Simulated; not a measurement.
# Sr16O15P, r2SCAN: a self-consistent calculation at fixed positions

Program: an electronic-structure code (development build), plane waves with its own PAW datasets. The cell is a crystal's, with a point defect. It was generated, and needn't be a real material.

## Input

Lengths are in Å, energies in eV and positions fractional. Keys for the starting density, mixing and convergence are left out.

```yaml
crystal:
  lattice:
    - [-5.17160055, 5.17160055, 5.17160055]
    - [5.17160055, -5.17160055, 5.17160055]
    - [5.17160055, 5.17160055, -5.17160055]
  atoms:
    - { symbol: Sr, position: [0.002510772, 0.002510772, 0.0] }
    - { symbol: Sr, position: [0.002510772, 0.25, 0.752510772] }
    - { symbol: Sr, position: [0.0, 0.5, 0.5] }
    - { symbol: Sr, position: [0.0, 0.75, 0.25] }
    - { symbol: Sr, position: [0.25, 0.002510772, 0.752510772] }
    - { symbol: Sr, position: [0.25, 0.25, 0.5] }
    - { symbol: Sr, position: [0.25, 0.497489228, 0.247489228] }
    - { symbol: Sr, position: [0.25, 0.75, 0.0] }
    - { symbol: Sr, position: [0.5, 0.0, 0.5] }
    - { symbol: Sr, position: [0.497489228, 0.25, 0.247489228] }
    - { symbol: Sr, position: [0.497489228, 0.497489228, 0.0] }
    - { symbol: Sr, position: [0.5, 0.75, 0.75] }
    - { symbol: Sr, position: [0.75, 0.0, 0.25] }
    - { symbol: Sr, position: [0.75, 0.25, 0.0] }
    - { symbol: Sr, position: [0.75, 0.5, 0.75] }
    - { symbol: Sr, position: [0.75, 0.75, 0.5] }
    - { symbol: O, position: [0.5, 0.5, 0.5] }
    - { symbol: O, position: [0.5, 0.75, 0.25] }
    - { symbol: O, position: [0.5, 0.0, 0.0] }
    - { symbol: O, position: [0.5, 0.25, 0.75] }
    - { symbol: O, position: [0.75, 0.5, 0.25] }
    - { symbol: O, position: [0.75, 0.75, 0.0] }
    - { symbol: O, position: [0.75, 0.0, 0.75] }
    - { symbol: O, position: [0.75, 0.25, 0.5] }
    - { symbol: O, position: [0.0, 0.5, 0.0] }
    - { symbol: O, position: [0.0, 0.75, 0.75] }
    - { symbol: O, position: [0.0, 0.0, 0.5] }
    - { symbol: O, position: [0.0, 0.25, 0.25] }
    - { symbol: O, position: [0.25, 0.5, 0.75] }
    - { symbol: O, position: [0.25, 0.75, 0.5] }
    - { symbol: O, position: [0.25, 0.0, 0.25] }
    - { symbol: P, position: [0.25, 0.25, 0.0], spin: 1.0 }
kpoints:
  mp_grid: { grid: [3, 3, 3], shift: [0.5, 0.5, 0.5] }
magnetization:
  spin_polarized: true
scf:
  occupations: { method: gaussian, width: 0.014 }
hamiltonian:
  pseudopotentials: { kind: paw }
  xc: r2scan
basis:
  ecutwfc: 500
```

## Result

- Free energy: -66216.8605 eV per cell, -2069.2769 eV per atom (its zero depends on the PAW datasets)
- Energy extrapolated to zero smearing: -66216.8605 eV per cell
- Valence electrons: 255
- k-points at the start of the run: 4
- Spin: collinear

Electrons near each atom are the smooth valence density's integral over a sphere (radii in Å: Sr 1.40, O 0.95, P 1.39). The spheres may overlap, only waves up to 11 Å⁻¹ are summed, and the values aren't ionic charges. The spin moments are the program's own, from other spheres that don't overlap.

| Atom | Electrons | Spin moment, μB |
|---|---|---|
| Sr 1 | 8.23 | 0.01 |
| Sr 2 | 8.23 | 0.01 |
| Sr 3 | 8.12 | 0.00 |
| Sr 4 | 8.12 | 0.00 |
| Sr 5 | 8.23 | 0.01 |
| Sr 6 | 8.12 | 0.00 |
| Sr 7 | 8.23 | 0.01 |
| Sr 8 | 8.12 | 0.00 |
| Sr 9 | 8.12 | 0.00 |
| Sr 10 | 8.23 | 0.01 |
| Sr 11 | 8.23 | 0.01 |
| Sr 12 | 8.12 | 0.00 |
| Sr 13 | 8.12 | 0.00 |
| Sr 14 | 8.12 | 0.00 |
| Sr 15 | 8.12 | 0.00 |
| Sr 16 | 8.12 | 0.00 |
| O 17 | 5.66 | 0.01 |
| O 18 | 5.66 | 0.01 |
| O 19 | 5.66 | 0.01 |
| O 20 | 5.66 | 0.01 |
| O 21 | 5.66 | 0.01 |
| O 22 | 5.64 | 0.08 |
| O 23 | 5.66 | 0.01 |
| O 24 | 5.64 | 0.08 |
| O 25 | 5.66 | 0.01 |
| O 26 | 5.66 | 0.01 |
| O 27 | 5.66 | 0.01 |
| O 28 | 5.66 | 0.01 |
| O 29 | 5.66 | 0.01 |
| O 30 | 5.64 | 0.08 |
| O 31 | 5.66 | 0.01 |
| P 32 | 5.11 | 0.37 |

Long-wave Fourier components of the smooth valence density, as its integral over the cell times exp(-iG·r), in electrons:

| h k l | d, Å | Re | Im |
|---|---|---|---|
| 0 0 1 | 7.314 | -0.92 | 0.00 |
| 0 1 0 | 7.314 | 0.00 | 0.92 |
| 0 1 -1 | 7.314 | 0.00 | 0.92 |
| 1 0 0 | 7.314 | 0.00 | 0.92 |
| 1 0 -1 | 7.314 | 0.00 | 0.92 |
| 1 -1 0 | 7.314 | -0.92 | 0.00 |
| 1 1 -1 | 5.172 | 1.89 | 0.00 |
| 1 -1 1 | 5.172 | -1.89 | 0.00 |
| 1 -1 -1 | 5.172 | -1.89 | 0.00 |
| 0 1 -2 | 4.223 | 0.00 | 1.78 |
| 0 2 -1 | 4.223 | 1.78 | 0.00 |
| 1 0 1 | 4.223 | 0.00 | 1.78 |
| 1 1 0 | 4.223 | 1.78 | 0.00 |
| 0 1 1 | 4.223 | 0.00 | 1.78 |

This state isn't known to be the ground state.
